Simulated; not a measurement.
# N4Cu12, PBE: a self-consistent calculation at fixed positions

Program: an electronic-structure code (development build), plane waves with its own PAW datasets. The cell is a slab in vacuum. It was generated, and needn't be a real material.

## Input

Lengths are in Å, energies in eV and positions fractional. Keys for the starting density, mixing and convergence are left out.

```yaml
crystal:
  lattice:
    - [3.814172, 0.0, 0.0]
    - [0.024999, -5.569627, 0.0]
    - [0.0, 0.0, 21.744498]
  atoms:
    - { symbol: "N", position: [0.99463, 0.87501, 0.019581] }
    - { symbol: "N", position: [0.003824, 0.354631, 0.156779] }
    - { symbol: "N", position: [0.957969, 0.856723, 0.274031] }
    - { symbol: "N", position: [0.956013, 0.333658, 0.395494] }
    - { symbol: Cu, position: [0.957072, 0.618325, 0.092696] }
    - { symbol: Cu, position: [0.980672, 0.110745, 0.21047] }
    - { symbol: Cu, position: [0.916445, 0.630451, 0.324097] }
    - { symbol: Cu, position: [0.93695, 0.098393, 0.456048] }
    - { symbol: Cu, position: [0.012037, 0.142393, 0.094237] }
    - { symbol: Cu, position: [0.97667, 0.594817, 0.210464] }
    - { symbol: Cu, position: [0.899436, 0.088111, 0.334164] }
    - { symbol: Cu, position: [0.907166, 0.573388, 0.446145] }
    - { symbol: Cu, position: [0.51354, 0.855182, 0.038755] }
    - { symbol: Cu, position: [0.569914, 0.338383, 0.152648] }
    - { symbol: Cu, position: [0.464047, 0.880824, 0.27125] }
    - { symbol: Cu, position: [0.437842, 0.373699, 0.39352] }
kpoints:
  mp_grid: { grid: [5, 3, 1], shift: [0.0, 0.5, 0.0] }
magnetization:
  spin_polarized: false
scf:
  occupations: { method: fermi_dirac }
  lower_state_search: "off"
hamiltonian:
  pseudopotentials: { kind: paw }
  xc: pbe
basis:
  ecutwfc: 420
```

## Result

- Free energy: -81026.3526 eV per cell, -5064.1470 eV per atom (its zero depends on the PAW datasets)
- Energy extrapolated to zero smearing: -81026.2494 eV per cell
- Valence electrons: 248
- k-points at the start of the run: 8
- Spin: not polarised

Electrons near each atom are the smooth valence density's integral over a sphere (radii in Å: N 1.02, Cu 1.40). The spheres may overlap, only waves up to 11 Å⁻¹ are summed, and the values aren't ionic charges.

| Atom | Electrons |
|---|---|
| N 1 | 4.60 |
| N 2 | 5.43 |
| N 3 | 5.26 |
| N 4 | 5.14 |
| Cu 5 | 18.61 |
| Cu 6 | 19.19 |
| Cu 7 | 19.25 |
| Cu 8 | 18.48 |
| Cu 9 | 18.88 |
| Cu 10 | 19.11 |
| Cu 11 | 19.07 |
| Cu 12 | 18.88 |
| Cu 13 | 18.70 |
| Cu 14 | 19.40 |
| Cu 15 | 19.01 |
| Cu 16 | 18.95 |

Long-wave Fourier components of the smooth valence density, as its integral over the cell times exp(-iG·r), in electrons:

| h k l | d, Å | Re | Im |
|---|---|---|---|
| 0 0 1 | 21.744 | 1.63 | -165 |
| 0 0 2 | 10.872 | -12.3 | -2.13 |
| 0 0 3 | 7.248 | -2.83 | -53.7 |
| 0 1 0 | 5.570 | 1.64 | -4.20 |
| 0 0 4 | 5.436 | -11.4 | 1.95 |
| 0 1 1 | 5.395 | 7.59 | 17.6 |
| 0 1 -1 | 5.395 | 18.2 | 14.7 |
| 0 1 2 | 4.957 | -4.34 | -3.00 |
| 0 1 -2 | 4.957 | 0.60 | -0.58 |
| 0 1 3 | 4.416 | -1.69 | 58.5 |
| 0 1 -3 | 4.416 | 49.2 | 13.7 |
| 0 0 5 | 4.349 | -3.44 | -33.5 |
| 0 1 4 | 3.890 | 81.6 | 13.6 |
| 0 1 -4 | 3.890 | -3.22 | 79.0 |

This state isn't known to be the ground state.
